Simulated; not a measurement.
# N8C4Pb4, PBE: a self-consistent calculation at fixed positions

Program: an electronic-structure code (development build), plane waves with its own PAW datasets. The cell matches entry 2310547 of the Crystallography Open Database, at 1.015 times its volume per atom.

## Input

Lengths are in Å, energies in eV and positions fractional. Keys for the starting density, mixing and convergence are left out.

```yaml
crystal:
  lattice:
    - [5.581432, 0.0, 0.0]
    - [0.0, 11.79207, 0.0]
    - [0.0, 0.0, 3.8868]
  atoms:
    - { symbol: "N", position: [0.43, 0.144, 0.475] }
    - { symbol: "N", position: [0.57, 0.856, 0.975] }
    - { symbol: "N", position: [0.07, 0.644, 0.975] }
    - { symbol: "N", position: [0.93, 0.356, 0.475] }
    - { symbol: C, position: [0.62, 0.102, 0.46] }
    - { symbol: C, position: [0.38, 0.898, 0.96] }
    - { symbol: C, position: [0.88, 0.602, 0.96] }
    - { symbol: C, position: [0.12, 0.398, 0.46] }
    - { symbol: Pb, position: [0.1071, 0.1359, 0.0] }
    - { symbol: Pb, position: [0.8929, 0.8641, 0.5] }
    - { symbol: Pb, position: [0.3929, 0.6359, 0.5] }
    - { symbol: Pb, position: [0.6071, 0.3641, 0.0] }
    - { symbol: "N", position: [0.826, 0.059, 0.45] }
    - { symbol: "N", position: [0.174, 0.941, 0.95] }
    - { symbol: "N", position: [0.674, 0.559, 0.95] }
    - { symbol: "N", position: [0.326, 0.441, 0.45] }
kpoints:
  mp_grid: { grid: [3, 2, 5], shift: [0.0, 0.0, 0.5] }
magnetization:
  spin_polarized: false
scf:
  occupations: { method: fermi_dirac }
  lower_state_search: "off"
hamiltonian:
  pseudopotentials: { kind: paw }
  xc: pbe
basis:
  ecutwfc: 420
```

## Result

- Free energy: -51698.7689 eV per cell, -3231.1731 eV per atom (its zero depends on the PAW datasets)
- Energy extrapolated to zero smearing: -51698.7689 eV per cell
- Valence electrons: 112
- k-points at the start of the run: 12
- Spin: not polarised

Electrons near each atom are the smooth valence density's integral over a sphere (radii in Å: N 1.02, C 1.06, Pb 1.40). The spheres may overlap, only waves up to 11 Å⁻¹ are summed, and the values aren't ionic charges.

| Atom | Electrons |
|---|---|
| N 1 | 5.38 |
| N 2 | 5.38 |
| N 3 | 5.38 |
| N 4 | 5.38 |
| C 5 | 5.36 |
| C 6 | 5.36 |
| C 7 | 5.36 |
| C 8 | 5.36 |
| Pb 9 | 11.86 |
| Pb 10 | 11.86 |
| Pb 11 | 11.86 |
| Pb 12 | 11.86 |
| N 13 | 5.28 |
| N 14 | 5.28 |
| N 15 | 5.28 |
| N 16 | 5.28 |

Long-wave Fourier components of the smooth valence density, as its integral over the cell times exp(-iG·r), in electrons:

| h k l | d, Å | Re | Im |
|---|---|---|---|
| 0 2 0 | 5.896 | 6.68 | 0.00 |
| 1 1 0 | 5.045 | 12.5 | 0.00 |
| 1 -1 0 | 5.045 | 12.5 | 0.00 |
| 1 2 0 | 4.053 | -13.2 | 0.00 |
| 1 -2 0 | 4.053 | 13.2 | 0.00 |
| 0 1 1 | 3.691 | -5.20 | -3.05 |
| 0 1 -1 | 3.691 | 5.20 | -3.05 |
| 1 3 0 | 3.214 | -3.62 | 0.00 |
| 1 -3 0 | 3.214 | -3.62 | 0.00 |
| 1 1 1 | 3.079 | 4.29 | -24.6 |
| 1 1 -1 | 3.079 | -4.29 | -24.6 |
| 1 -1 1 | 3.079 | 4.29 | -24.6 |
| 1 -1 -1 | 3.079 | -4.29 | -24.6 |
| 0 4 0 | 2.948 | -45.9 | 0.00 |

This state isn't known to be the ground state.
